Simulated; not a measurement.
# YbNiZr2F11, a composed functional: a self-consistent calculation at fixed positions

Program: an electronic-structure code (development build), plane waves with its own PAW datasets. The cell is a known structure type with other elements put in, at an estimated volume. It was generated, and needn't be a real material.

## Input

Lengths are in Å, energies in eV and positions fractional. Keys for the starting density, mixing and convergence are left out.

```yaml
crystal:
  lattice:
    - [4.48523, 3.331405, 0.0]
    - [4.48523, -3.331405, 0.0]
    - [3.389952, 0.0, -6.883229]
  atoms:
    - { symbol: Yb, position: [0.0, 0.0, 0.0] }
    - { symbol: Ni, position: [0.0, 0.0, 0.5] }
    - { symbol: Zr, position: [0.50364, 0.50364, 0.76538] }
    - { symbol: Zr, position: [0.49636, 0.49636, 0.23462] }
    - { symbol: F, position: [0.5, 0.5, 0.5] }
    - { symbol: F, position: [0.3301, 0.6699, 0.0] }
    - { symbol: F, position: [0.6699, 0.3301, 0.0] }
    - { symbol: F, position: [0.2504, 0.2504, 0.3503] }
    - { symbol: F, position: [0.7496, 0.7496, 0.6497] }
    - { symbol: F, position: [0.2665, 0.2665, 0.8906] }
    - { symbol: F, position: [0.7335, 0.7335, 0.1094] }
    - { symbol: F, position: [0.2219, 0.8067, 0.6905] }
    - { symbol: F, position: [0.1933, 0.7781, 0.3095] }
    - { symbol: F, position: [0.7781, 0.1933, 0.3095] }
    - { symbol: F, position: [0.8067, 0.2219, 0.6905] }
kpoints:
  mp_grid: { grid: [4, 4, 3], shift: [0.5, 0.5, 0.0] }
magnetization:
  spin_polarized: false
scf:
  occupations: { method: fermi_dirac }
  lower_state_search: "off"
hamiltonian:
  pseudopotentials: { kind: paw }
  xc: { exchange: { pbe: 0.36, rpw86: 0.64 }, correlation: pbe }
basis:
  ecutwfc: 420
```

## Result

- Free energy: -37072.1327 eV per cell, -2471.4755 eV per atom (its zero depends on the PAW datasets)
- Energy extrapolated to zero smearing: -37071.9896 eV per cell
- Valence electrons: 143
- k-points at the start of the run: 16
- Spin: not polarised

Electrons near each atom are the smooth valence density's integral over a sphere (radii in Å: Yb 1.40, Ni 1.38, Zr 1.40, F 0.96). The spheres may overlap, only waves up to 11 Å⁻¹ are summed, and the values aren't ionic charges.

| Atom | Electrons |
|---|---|
| Yb 1 | 22.24 |
| Ni 2 | 17.66 |
| Zr 3 | 10.72 |
| Zr 4 | 10.72 |
| F 5 | 6.80 |
| F 6 | 6.83 |
| F 7 | 6.83 |
| F 8 | 6.75 |
| F 9 | 6.75 |
| F 10 | 6.82 |
| F 11 | 6.82 |
| F 12 | 6.76 |
| F 13 | 6.76 |
| F 14 | 6.76 |
| F 15 | 6.76 |

Long-wave Fourier components of the smooth valence density, as its integral over the cell times exp(-iG·r), in electrons:

| h k l | d, Å | Re | Im |
|---|---|---|---|
| 0 0 1 | 6.883 | 6.03 | 0.00 |
| 0 1 0 | 5.132 | 11.7 | 0.00 |
| 1 0 0 | 5.132 | 11.7 | 0.00 |
| 0 1 1 | 4.816 | -2.79 | 0.00 |
| 1 0 1 | 4.816 | -2.79 | 0.00 |
| 1 1 1 | 4.429 | 4.08 | 0.00 |
| 1 1 0 | 4.024 | 67.5 | 0.00 |
| 0 1 -1 | 3.651 | 1.17 | 0.00 |
| 1 0 -1 | 3.651 | 1.17 | 0.00 |
| 1 1 2 | 3.484 | 15.9 | 0.00 |
| 0 0 2 | 3.442 | 18.1 | 0.00 |
| 1 -1 0 | 3.331 | 47.3 | 0.00 |
| 0 1 2 | 3.324 | 50.3 | 0.00 |
| 1 0 2 | 3.324 | 50.3 | 0.00 |

This state isn't known to be the ground state.
